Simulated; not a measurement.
# O2S2La2Cu2, PBE +U: a self-consistent calculation at fixed positions

Program: an electronic-structure code (development build), plane waves with its own PAW datasets. The cell is strained, with displaced atoms. It was generated, and needn't be a real material. It carries a charge of +2 e.

## Input

Lengths are in Å, energies in eV and positions fractional. Keys for the starting density, mixing and convergence are left out.

```yaml
crystal:
  lattice:
    - [4.130477, -0.00515, -0.002449]
    - [-0.00515, 4.121666, 0.005014]
    - [-0.005219, 0.010686, 8.786773]
  atoms:
    - { symbol: O, position: [0.229958, 0.744038, 0.995569] }
    - { symbol: O, position: [0.730327, 0.219002, 0.006662] }
    - { symbol: S, position: [0.220335, 0.264183, 0.653815] }
    - { symbol: S, position: [0.770125, 0.766789, 0.333801] }
    - { symbol: La, position: [0.251537, 0.240102, 0.147057] }
    - { symbol: La, position: [0.724109, 0.765083, 0.843865] }
    - { symbol: Cu, position: [0.27439, 0.732959, 0.499091] }
    - { symbol: Cu, position: [0.755298, 0.227581, 0.507809] }
kpoints:
  mp_grid: { grid: [4, 5, 2], shift: [0.0, 0.0, 0.0] }
magnetization:
  spin_polarized: true
  magnetic_field: -4.24
scf:
  occupations: { method: fermi_dirac }
hamiltonian:
  pseudopotentials: { kind: paw }
  xc: pbe
  hubbard:
    projectors: all-electron-ortho-atomic
    sites: [{ species: Cu, l: d, u_eff: 4.2 }]
total_charge: 2
basis:
  ecutwfc: 420
```

## Result

- Free energy: -28717.4721 eV per cell, -3589.6840 eV per atom (its zero depends on the PAW datasets)
- Energy extrapolated to zero smearing: -28717.3548 eV per cell
- Valence electrons: 82
- k-points at the start of the run: 22
- Spin: collinear, with every site's spin moment under 0.01 μB

Electrons near each atom are the smooth valence density's integral over a sphere (radii in Å: O 0.95, S 1.32, La 1.40, Cu 1.40). The spheres may overlap, only waves up to 11 Å⁻¹ are summed, and the values aren't ionic charges.

| Atom | Electrons |
|---|---|
| O 1 | 5.55 |
| O 2 | 5.57 |
| S 3 | 5.15 |
| S 4 | 5.08 |
| La 5 | 8.08 |
| La 6 | 8.04 |
| Cu 7 | 18.28 |
| Cu 8 | 18.32 |

Long-wave Fourier components of the smooth valence density, as the integral over the cell of the density times exp(-iG·r), in electrons:

| h k l | d, Å | Re | Im |
|---|---|---|---|
| 0 0 1 | 8.787 | -19.6 | 0.78 |
| 0 0 2 | 4.393 | 36.2 | -2.12 |
| 1 0 0 | 4.130 | -1.76 | 0.12 |
| 0 1 0 | 4.122 | 2.40 | 0.13 |
| 1 0 -1 | 3.740 | 4.30 | 0.21 |
| 1 0 1 | 3.736 | -2.74 | -0.71 |
| 0 1 1 | 3.735 | -1.75 | -0.38 |
| 0 1 -1 | 3.728 | 3.25 | 0.33 |
| 1 0 -2 | 3.011 | 8.13 | 0.05 |
| 0 1 2 | 3.010 | -13.5 | -0.28 |
| 1 0 2 | 3.008 | -11.7 | -1.41 |
| 0 1 -2 | 3.002 | 15.3 | -0.81 |
| 0 0 3 | 2.929 | -22.4 | 1.63 |
| 1 -1 0 | 2.921 | -24.6 | 7.47 |

This state isn't known to be the ground state.
